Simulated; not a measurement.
# Pt4Hg2Se6, r2SCAN: a self-consistent calculation at fixed positions

Program: an electronic-structure code (development build), plane waves with its own PAW datasets. The cell is disordered. It was generated, and needn't be a real material.

## Input

Lengths are in Å, energies in eV and positions fractional. Keys for the starting density, mixing and convergence are left out.

```yaml
crystal:
  lattice:
    - [6.001821, 1.428964, -0.61051]
    - [0.445171, 6.928203, 0.994478]
    - [2.357656, -0.385625, 6.925545]
  atoms:
    - { symbol: Pt, position: [0.869171, 0.583436, 0.849314] }
    - { symbol: Pt, position: [0.603768, 0.411338, 0.566525] }
    - { symbol: Pt, position: [0.184062, 0.23478, 0.621252] }
    - { symbol: Pt, position: [0.446871, 0.527988, 0.13001] }
    - { symbol: Hg, position: [0.598843, 0.882705, 0.534265] }
    - { symbol: Hg, position: [0.822225, 0.904839, 0.117339] }
    - { symbol: Se, position: [0.958479, 0.266085, 0.155008] }
    - { symbol: Se, position: [0.272191, 0.874092, 0.882385] }
    - { symbol: Se, position: [0.332511, 0.949289, 0.237093] }
    - { symbol: Se, position: [0.485841, 0.178428, 0.916386] }
    - { symbol: Se, position: [0.060634, 0.864018, 0.578162] }
    - { symbol: Se, position: [0.992062, 0.569494, 0.370488] }
kpoints:
  mp_grid: { grid: [3, 3, 3], shift: [0.5, 0.0, 0.0] }
magnetization:
  spin_polarized: false
scf:
  occupations: { method: fermi_dirac, width: 0.0454 }
  lower_state_search: "off"
hamiltonian:
  pseudopotentials: { kind: paw }
  xc: r2scan
basis:
  ecutwfc: 500
```

## Result

- Free energy: -110661.8400 eV per cell, -9221.8200 eV per atom (its zero depends on the PAW datasets)
- Energy extrapolated to zero smearing: -110661.8074 eV per cell
- Valence electrons: 208
- k-points at the start of the run: 14
- Spin: not polarised

Electrons near each atom are the smooth valence density's integral over a sphere (radii in Å: Pt 1.40, Hg 1.40, Se 1.40). The spheres may overlap, only waves up to 11 Å⁻¹ are summed, and the values aren't ionic charges.

| Atom | Electrons |
|---|---|
| Pt 1 | 16.57 |
| Pt 2 | 16.52 |
| Pt 3 | 16.57 |
| Pt 4 | 16.53 |
| Hg 5 | 18.45 |
| Hg 6 | 18.48 |
| Se 7 | 14.63 |
| Se 8 | 14.72 |
| Se 9 | 14.76 |
| Se 10 | 14.68 |
| Se 11 | 14.74 |
| Se 12 | 14.71 |

Long-wave Fourier components of the smooth valence density, as the integral over the cell of the density times exp(-iG·r), in electrons:

| h k l | d, Å | Re | Im |
|---|---|---|---|
| 0 0 1 | 7.160 | -0.31 | -2.33 |
| 0 1 0 | 6.735 | 11.3 | 12.9 |
| 1 0 0 | 5.856 | 1.11 | -1.22 |
| 1 1 0 | 5.132 | -16.4 | -10.8 |
| 0 1 1 | 5.029 | 9.30 | -3.39 |
| 1 0 1 | 5.014 | -0.42 | -5.90 |
| 0 1 -1 | 4.791 | -0.91 | -4.08 |
| 1 1 1 | 4.633 | 10.5 | -4.93 |
| 1 0 -1 | 4.168 | -9.98 | 6.14 |
| 1 -1 0 | 3.939 | 0.77 | -26.0 |
| 1 1 -1 | 3.824 | 10.1 | 10.9 |
| 1 -1 1 | 3.602 | 26.4 | 5.26 |
| 0 0 2 | 3.580 | 15.3 | -31.1 |
| 0 2 0 | 3.367 | 13.4 | 34.4 |

This state isn't known to be the ground state.
